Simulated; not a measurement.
# YAs, r2SCAN: a self-consistent calculation at fixed positions

Program: an electronic-structure code (development build), plane waves with its own PAW datasets. The cell matches entry 7222977 of the Crystallography Open Database, at 1.008 times its volume per atom.

## Input

Lengths are in Å, energies in eV and positions fractional. Keys for the starting density, mixing and convergence are left out.

```yaml
crystal:
  lattice:
    - [0.0, 2.912504, 2.912504]
    - [2.912504, 0.0, 2.912504]
    - [2.912504, 2.912504, 0.0]
  atoms:
    - { symbol: "Y", position: [0.0, 0.0, 0.0] }
    - { symbol: As, position: [0.5, 0.5, 0.5] }
kpoints:
  mp_grid: { grid: [5, 5, 5], shift: [0.0, 0.0, 0.0] }
magnetization:
  spin_polarized: false
scf:
  occupations: { method: fermi_dirac }
  lower_state_search: "off"
hamiltonian:
  pseudopotentials: { kind: paw }
  xc: r2scan
basis:
  ecutwfc: 500
```

## Result

- Free energy: -8727.9496 eV per cell, -4363.9748 eV per atom (its zero depends on the PAW datasets)
- Energy extrapolated to zero smearing: -8727.9456 eV per cell
- Valence electrons: 26
- k-points at the start of the run: 10
- Spin: not polarised

Electrons near each atom are the smooth valence density's integral over a sphere (radii in Å: Y 1.40, As 1.40). The spheres may overlap, only waves up to 11 Å⁻¹ are summed, and the values aren't ionic charges.

| Atom | Electrons |
|---|---|
| Y 1 | 8.79 |
| As 2 | 14.29 |

Long-wave Fourier components of the smooth valence density, as its integral over the cell times exp(-iG·r), in electrons:

| h k l | d, Å | Re | Im |
|---|---|---|---|
| 0 0 1 | 3.363 | -5.04 | 0.00 |
| 0 1 0 | 3.363 | -5.04 | 0.00 |
| 1 0 0 | 3.363 | -5.04 | 0.00 |
| 1 1 1 | 3.363 | -5.04 | 0.00 |
| 0 1 1 | 2.913 | 15.0 | 0.00 |
| 1 0 1 | 2.913 | 15.0 | 0.00 |
| 1 1 0 | 2.913 | 15.0 | 0.00 |
| 0 1 -1 | 2.059 | 10.3 | 0.00 |
| 1 0 -1 | 2.059 | 10.3 | 0.00 |
| 1 1 2 | 2.059 | 10.3 | 0.00 |
| 1 2 1 | 2.059 | 10.3 | 0.00 |
| 1 -1 0 | 2.059 | 10.3 | 0.00 |
| 2 1 1 | 2.059 | 10.3 | 0.00 |
| 0 1 2 | 1.756 | -3.99 | 0.00 |

This state isn't known to be the ground state.
